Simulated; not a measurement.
# W2Fe2O8, PBE +U: a self-consistent calculation at fixed positions

Program: an electronic-structure code (development build), plane waves with its own PAW datasets. The cell matches entry 1568792 of the Crystallography Open Database, at 1.021 times its volume per atom.

## Input

Lengths are in Å, energies in eV and positions fractional. Keys for the starting density, mixing and convergence are left out.

```yaml
crystal:
  lattice:
    - [4.96761647, 0.0, 0.0]
    - [0.0, 5.76453045, 0.0]
    - [-0.00746182, 0.0, 4.98831017]
  atoms:
    - { symbol: W, position: [0.0, 0.17719, 0.25] }
    - { symbol: W, position: [0.0, 0.82281, 0.75] }
    - { symbol: Fe, position: [0.5, 0.32171, 0.75] }
    - { symbol: Fe, position: [0.5, 0.67829, 0.25] }
    - { symbol: O, position: [0.1518, 0.1974, 0.8882] }
    - { symbol: O, position: [0.8482, 0.1974, 0.6118] }
    - { symbol: O, position: [0.8482, 0.8026, 0.1118] }
    - { symbol: O, position: [0.1518, 0.8026, 0.3882] }
    - { symbol: O, position: [0.22834, 0.28754, 0.29937] }
    - { symbol: O, position: [0.77166, 0.28754, 0.20063] }
    - { symbol: O, position: [0.77166, 0.71246, 0.70063] }
    - { symbol: O, position: [0.22834, 0.71246, 0.79937] }
kpoints:
  mp_grid: { grid: [4, 3, 4], shift: [0.5, 0.5, 0.5] }
magnetization:
  spin_polarized: true
scf:
  occupations: { method: fermi_dirac }
hamiltonian:
  pseudopotentials: { kind: paw }
  xc: pbe
  hubbard: { projectors: atomic, sites: [{ species: Fe, l: d, u_eff: 4.49 }] }
basis:
  ecutwfc: 420
```

## Result

- Free energy: -34220.2142 eV per cell, -2851.6845 eV per atom (its zero depends on the PAW datasets)
- Energy extrapolated to zero smearing: -34220.2122 eV per cell
- Valence electrons: 108
- k-points at the start of the run: 24 (the crystal's symmetry wasn't imposed)
- Spin: collinear
- Total spin moment of the cell: about 0.0 μB

Electrons near each atom are the smooth valence density's integral over a sphere (radii in Å: W 1.40, Fe 1.40, O 0.95). The spheres may overlap, only waves up to 11 Å⁻¹ are summed, and the values aren't ionic charges. The spin moments are the program's own, from other spheres that don't overlap.

| Atom | Electrons | Spin moment, μB |
|---|---|---|
| W 1 | 18.11 | 0.00 |
| W 2 | 18.11 | 0.00 |
| Fe 3 | 15.10 | -3.25 |
| Fe 4 | 15.10 | 3.25 |
| O 5 | 5.77 | -0.06 |
| O 6 | 5.77 | -0.06 |
| O 7 | 5.77 | 0.06 |
| O 8 | 5.77 | 0.06 |
| O 9 | 6.89 | 0.00 |
| O 10 | 6.89 | 0.00 |
| O 11 | 6.89 | 0.00 |
| O 12 | 6.89 | 0.00 |

Long-wave Fourier components of the smooth valence density, as the integral over the cell of the density times exp(-iG·r), in electrons:

| h k l | d, Å | Re | Im |
|---|---|---|---|
| 0 1 0 | 5.764 | -0.19 | 0.00 |
| 1 0 0 | 4.968 | 9.39 | 0.00 |
| 0 1 1 | 3.772 | 0.42 | 0.00 |
| 0 1 -1 | 3.772 | -0.42 | 0.00 |
| 1 1 0 | 3.763 | 21.9 | 0.00 |
| 1 -1 0 | 3.763 | 21.9 | 0.00 |
| 1 1 -1 | 3.006 | 23.8 | 0.00 |
| 1 -1 -1 | 3.006 | -23.8 | 0.00 |
| 1 1 1 | 3.002 | -34.7 | 0.00 |
| 1 -1 1 | 3.002 | 34.7 | 0.00 |
| 0 2 0 | 2.882 | -51.8 | 0.00 |
| 0 2 1 | 2.496 | -12.2 | 0.00 |
| 0 2 -1 | 2.496 | 12.2 | 0.00 |
| 0 0 2 | 2.494 | -42.2 | 0.00 |

This state isn't known to be the ground state.
